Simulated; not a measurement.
# CeP2O6H2, a composed functional: a self-consistent calculation at fixed positions

Program: an electronic-structure code (development build), plane waves with its own PAW datasets. The cell is strained, with displaced atoms. It was generated, and needn't be a real material.

## Input

Lengths are in Å, energies in eV and positions fractional. Keys for the starting density, mixing and convergence are left out.

```yaml
crystal:
  lattice:
    - [2.869009, 4.93405, 0.013645]
    - [-2.834042, 4.913861, 0.028701]
    - [-0.014855, 0.024122, 5.618015]
  atoms:
    - { symbol: Ce, position: [0.024736, 0.997754, 0.500645] }
    - { symbol: P, position: [0.665379, 0.666487, 0.19243] }
    - { symbol: P, position: [0.330639, 0.329881, 0.792375] }
    - { symbol: O, position: [0.819631, 0.811904, 0.256546] }
    - { symbol: O, position: [0.402809, 0.78276, 0.274569] }
    - { symbol: O, position: [0.813899, 0.378967, 0.267623] }
    - { symbol: O, position: [0.602742, 0.181605, 0.711664] }
    - { symbol: O, position: [0.175335, 0.20436, 0.731932] }
    - { symbol: O, position: [0.173986, 0.647057, 0.716208] }
    - { symbol: H, position: [0.638086, 0.698782, 0.924837] }
    - { symbol: H, position: [0.325339, 0.332188, 0.047233] }
kpoints:
  mp_grid: { grid: [4, 4, 3], shift: [0.0, 0.0, 0.0] }
magnetization:
  spin_polarized: false
scf:
  occupations: { method: tetrahedron }
  lower_state_search: "off"
hamiltonian:
  pseudopotentials: { kind: paw }
  xc:
    exchange: { pbe: { weight: 1.0, kappa: 0.777, mu: 0.1019 } }
    correlation: pbe
basis:
  ecutwfc: 420
```

## Result

- Free energy: -11298.4075 eV per cell, -1027.1280 eV per atom (its zero depends on the PAW datasets)
- Valence electrons: 60
- k-points at the start of the run: 26
- Spin: not polarised

Electrons near each atom are the smooth valence density's integral over a sphere (radii in Å: Ce 1.40, P 1.39, O 0.95, H 0.66). The spheres may overlap, only waves up to 11 Å⁻¹ are summed, and the values aren't ionic charges.

| Atom | Electrons |
|---|---|
| Ce 1 | 9.39 |
| P 2 | 9.93 |
| P 3 | 9.53 |
| O 4 | 5.85 |
| O 5 | 6.06 |
| O 6 | 5.93 |
| O 7 | 5.98 |
| O 8 | 6.01 |
| O 9 | 5.82 |
| H 10 | 0.69 |
| H 11 | 0.74 |

Long-wave Fourier components of the smooth valence density, as its integral over the cell times exp(-iG·r), in electrons:

| h k l | d, Å | Re | Im |
|---|---|---|---|
| 0 0 1 | 5.618 | -9.58 | 0.01 |
| 1 0 0 | 4.950 | 4.35 | -0.86 |
| 1 1 0 | 4.924 | 3.61 | -0.76 |
| 0 1 0 | 4.920 | 3.89 | 0.97 |
| 1 1 1 | 3.719 | -22.7 | -0.92 |
| 0 1 1 | 3.718 | 7.46 | 1.56 |
| 1 0 -1 | 3.715 | -22.4 | 0.94 |
| 1 0 1 | 3.714 | 8.52 | 1.96 |
| 1 1 -1 | 3.687 | 6.36 | 0.97 |
| 0 1 -1 | 3.685 | -21.7 | -0.93 |
| 2 1 0 | 2.854 | 1.36 | -1.40 |
| 1 -1 0 | 2.851 | 1.38 | 0.02 |
| 1 2 0 | 2.836 | 0.60 | 3.03 |
| 0 0 2 | 2.809 | -21.5 | -2.17 |

This state isn't known to be the ground state.
